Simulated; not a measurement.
# F12CdPt2Ni, LDA: a self-consistent calculation at fixed positions

Program: an electronic-structure code (development build), plane waves with its own PAW datasets. The cell is a stack of two films. It was generated, and needn't be a real material.

## Input

Lengths are in Å, energies in eV and positions fractional. Keys for the starting density, mixing and convergence are left out.

```yaml
crystal:
  lattice:
    - [5.02341, 0.125168, 0.128816]
    - [-2.626424, -4.644632, -0.005211]
    - [0.244261, -0.122472, 9.660472]
  atoms:
    - { symbol: F, position: [0.045126, 0.738548, 0.070886] }
    - { symbol: F, position: [0.384875, 0.415002, 0.081504] }
    - { symbol: F, position: [0.745369, 0.098653, 0.081541] }
    - { symbol: F, position: [0.081953, 0.143482, 0.278076] }
    - { symbol: F, position: [0.781956, 0.488856, 0.284916] }
    - { symbol: F, position: [0.399793, 0.732713, 0.305408] }
    - { symbol: Cd, position: [0.723455, 0.744039, 0.429027] }
    - { symbol: Pt, position: [0.0627, 0.420615, 0.18127] }
    - { symbol: Ni, position: [0.09605, 0.625828, 0.629874] }
    - { symbol: F, position: [0.598275, 0.036442, 0.911932] }
    - { symbol: F, position: [0.491321, 0.869346, 0.60059] }
    - { symbol: F, position: [0.081663, 0.935878, 0.772853] }
    - { symbol: F, position: [0.204074, 0.475984, 0.810277] }
    - { symbol: F, position: [0.633276, 0.445298, 0.699756] }
    - { symbol: F, position: [0.706727, 0.591277, 0.960941] }
    - { symbol: Pt, position: [0.393033, 0.287148, 0.870384] }
kpoints:
  mp_grid: { grid: [4, 4, 2], shift: [0.5, 0.0, 0.5] }
magnetization:
  spin_polarized: true
scf:
  occupations: { method: fermi_dirac }
hamiltonian:
  pseudopotentials: { kind: paw }
  xc: lda
basis:
  ecutwfc: 420
```

## Result

- Free energy: -47886.7463 eV per cell, -2992.9216 eV per atom (its zero depends on the PAW datasets)
- Energy extrapolated to zero smearing: -47886.6161 eV per cell
- Valence electrons: 158
- k-points at the start of the run: 16
- Spin: collinear
- Total spin moment of the cell: about 1.2 μB

Electrons near each atom are the smooth valence density's integral over a sphere (radii in Å: F 0.96, Cd 1.40, Pt 1.40, Ni 1.38). The spheres may overlap, only waves up to 11 Å⁻¹ are summed, and the values aren't ionic charges. The spin moments are the program's own, from other spheres that don't overlap.

| Atom | Electrons | Spin moment, μB |
|---|---|---|
| F 1 | 6.59 | 0.01 |
| F 2 | 6.76 | -0.01 |
| F 3 | 6.61 | -0.01 |
| F 4 | 6.78 | 0.00 |
| F 5 | 6.77 | -0.01 |
| F 6 | 6.67 | 0.00 |
| Cd 7 | 18.68 | -0.01 |
| Pt 8 | 17.88 | -0.01 |
| Ni 9 | 17.64 | 1.01 |
| F 10 | 6.56 | -0.01 |
| F 11 | 6.69 | 0.05 |
| F 12 | 6.65 | 0.07 |
| F 13 | 6.75 | 0.02 |
| F 14 | 6.69 | 0.01 |
| F 15 | 6.73 | 0.02 |
| Pt 16 | 17.61 | 0.01 |

Long-wave Fourier components of the smooth valence density, as its integral over the cell times exp(-iG·r), in electrons:

| h k l | d, Å | Re | Im |
|---|---|---|---|
| 0 0 1 | 9.648 | 11.2 | 0.85 |
| 0 0 2 | 4.824 | -12.3 | -1.12 |
| 0 1 0 | 4.577 | -31.7 | 13.8 |
| 1 -1 0 | 4.495 | 3.87 | 1.43 |
| 1 0 0 | 4.306 | 4.67 | -1.90 |
| 0 1 1 | 4.180 | -1.61 | -32.6 |
| 1 -1 1 | 4.127 | 24.8 | -7.25 |
| 0 1 -1 | 4.091 | -1.92 | -38.1 |
| 1 -1 -1 | 4.024 | -18.8 | -0.87 |
| 1 0 1 | 4.019 | 10.3 | -23.8 |
| 1 0 -1 | 3.850 | -19.2 | 3.61 |
| 0 1 2 | 3.367 | 17.4 | 30.0 |
| 1 -1 2 | 3.344 | 14.7 | 36.6 |
| 1 0 2 | 3.308 | -30.2 | -4.19 |

This state isn't known to be the ground state.
